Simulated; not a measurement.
# NH3, revPBE: a self-consistent calculation at fixed positions

Program: an electronic-structure code (development build), plane waves with its own PAW datasets. The system is an isolated atom, molecule or cluster in a periodic box.

## Input

Lengths are in Å, energies in eV and positions fractional. Keys for the starting density, mixing and convergence are left out.

```yaml
crystal:
  lattice:
    - [8.344727, 0.0, 0.0]
    - [0.0, 8.764947, 0.0]
    - [0.0, 0.0, 8.089606]
  atoms:
    - { symbol: "N", position: [0.507526566, 0.495509756, 0.556700516] }
    - { symbol: H, position: [0.438374917, 0.591286162, 0.557165706] }
    - { symbol: H, position: [0.429295658, 0.408713838, 0.54445893] }
    - { symbol: H, position: [0.570704342, 0.504143428, 0.442834294] }
kpoints:
  mp_grid: { grid: [1, 1, 1], shift: [0.0, 0.0, 0.0] }
magnetization:
  spin_polarized: false
scf:
  occupations: { method: fermi_dirac }
  lower_state_search: "off"
hamiltonian:
  pseudopotentials: { kind: paw }
  xc: revpbe
basis:
  ecutwfc: 420
```

## Result

- Free energy: -434.1450 eV per cell, -108.5363 eV per atom (its zero depends on the PAW datasets)
- Energy extrapolated to zero smearing: -434.1450 eV per cell
- Valence electrons: 8
- k-points at the start of the run: 1
- Spin: not polarised

Electrons near each atom are the smooth valence density's integral over a sphere (radii in Å: N 1.02, H 0.66). The spheres may overlap, only waves up to 11 Å⁻¹ are summed, and the values aren't ionic charges.

| Atom | Electrons |
|---|---|
| N 1 | 5.40 |
| H 2 | 0.97 |
| H 3 | 0.99 |
| H 4 | 0.89 |

Long-wave Fourier components of the smooth valence density, as its integral over the cell times exp(-iG·r), in electrons:

| h k l | d, Å | Re | Im |
|---|---|---|---|
| 0 1 0 | 8.765 | -7.36 | -0.13 |
| 1 0 0 | 8.345 | -7.32 | -0.01 |
| 0 0 1 | 8.090 | -7.01 | 2.06 |
| 1 1 0 | 6.044 | 6.73 | 0.04 |
| 1 -1 0 | 6.044 | 6.75 | -0.19 |
| 0 1 1 | 5.945 | 6.48 | -1.76 |
| 0 1 -1 | 5.945 | 6.42 | 2.00 |
| 1 0 1 | 5.808 | 6.55 | -1.88 |
| 1 0 -1 | 5.808 | 6.30 | 1.95 |
| 1 1 1 | 4.842 | -6.04 | 1.70 |
| 1 1 -1 | 4.842 | -5.78 | -1.83 |
| 1 -1 1 | 4.842 | -6.01 | 1.89 |
| 1 -1 -1 | 4.842 | -5.87 | -1.60 |
| 0 2 0 | 4.383 | 5.75 | 0.22 |

This state isn't known to be the ground state.
